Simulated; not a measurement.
# B, PBE: a self-consistent calculation at fixed positions

Program: an electronic-structure code (development build), plane waves with its own PAW datasets. The system is an isolated atom, molecule or cluster in a periodic box.

## Input

Lengths are in Å, energies in eV and positions fractional. Keys for the starting density, mixing and convergence are left out.

```yaml
crystal:
  lattice:
    - [10.642421, 0.0, 0.0]
    - [0.0, 11.453027, 0.0]
    - [0.0, 0.0, 8.661981]
  atoms:
    - { symbol: B, position: [0.943665, 0.258316, 0.72301] }
kpoints:
  mp_grid: { grid: [1, 1, 1], shift: [0.0, 0.0, 0.0] }
magnetization:
  spin_polarized: false
scf:
  occupations: { method: fermi_dirac }
  lower_state_search: "off"
hamiltonian:
  pseudopotentials: { kind: paw }
  xc: pbe
basis:
  ecutwfc: 420
```

## Result

- Free energy: -149.4822 eV per cell, -149.4822 eV per atom (its zero depends on the PAW datasets)
- Energy extrapolated to zero smearing: -149.3471 eV per cell
- Valence electrons: 3
- k-points at the start of the run: 1
- Spin: not polarised

Electrons near each atom are the smooth valence density's integral over a sphere (radii in Å: B 1.15). The spheres may overlap, only waves up to 11 Å⁻¹ are summed, and the values aren't ionic charges.

| Atom | Electrons |
|---|---|
| B 1 | 1.88 |

Long-wave Fourier components of the smooth valence density, as its integral over the cell times exp(-iG·r), in electrons:

| h k l | d, Å | Re | Im |
|---|---|---|---|
| 0 1 0 | 11.453 | -0.14 | -2.78 |
| 1 0 0 | 10.642 | 2.58 | 0.95 |
| 0 0 1 | 8.662 | -0.45 | 2.60 |
| 1 1 0 | 7.796 | 0.76 | -2.45 |
| 1 -1 0 | 7.796 | -1.01 | 2.35 |
| 0 1 1 | 6.909 | 2.44 | 0.29 |
| 0 1 -1 | 6.909 | -2.40 | 0.54 |
| 1 0 1 | 6.718 | -1.22 | 2.11 |
| 1 0 -1 | 6.718 | 0.45 | -2.39 |
| 1 1 1 | 5.795 | 2.02 | 1.03 |
| 1 1 -1 | 5.795 | -2.25 | -0.30 |
| 1 -1 1 | 5.795 | -1.90 | -1.24 |
| 1 -1 -1 | 5.795 | 2.21 | 0.53 |
| 0 2 0 | 5.726 | -2.24 | 0.23 |

This state isn't known to be the ground state.
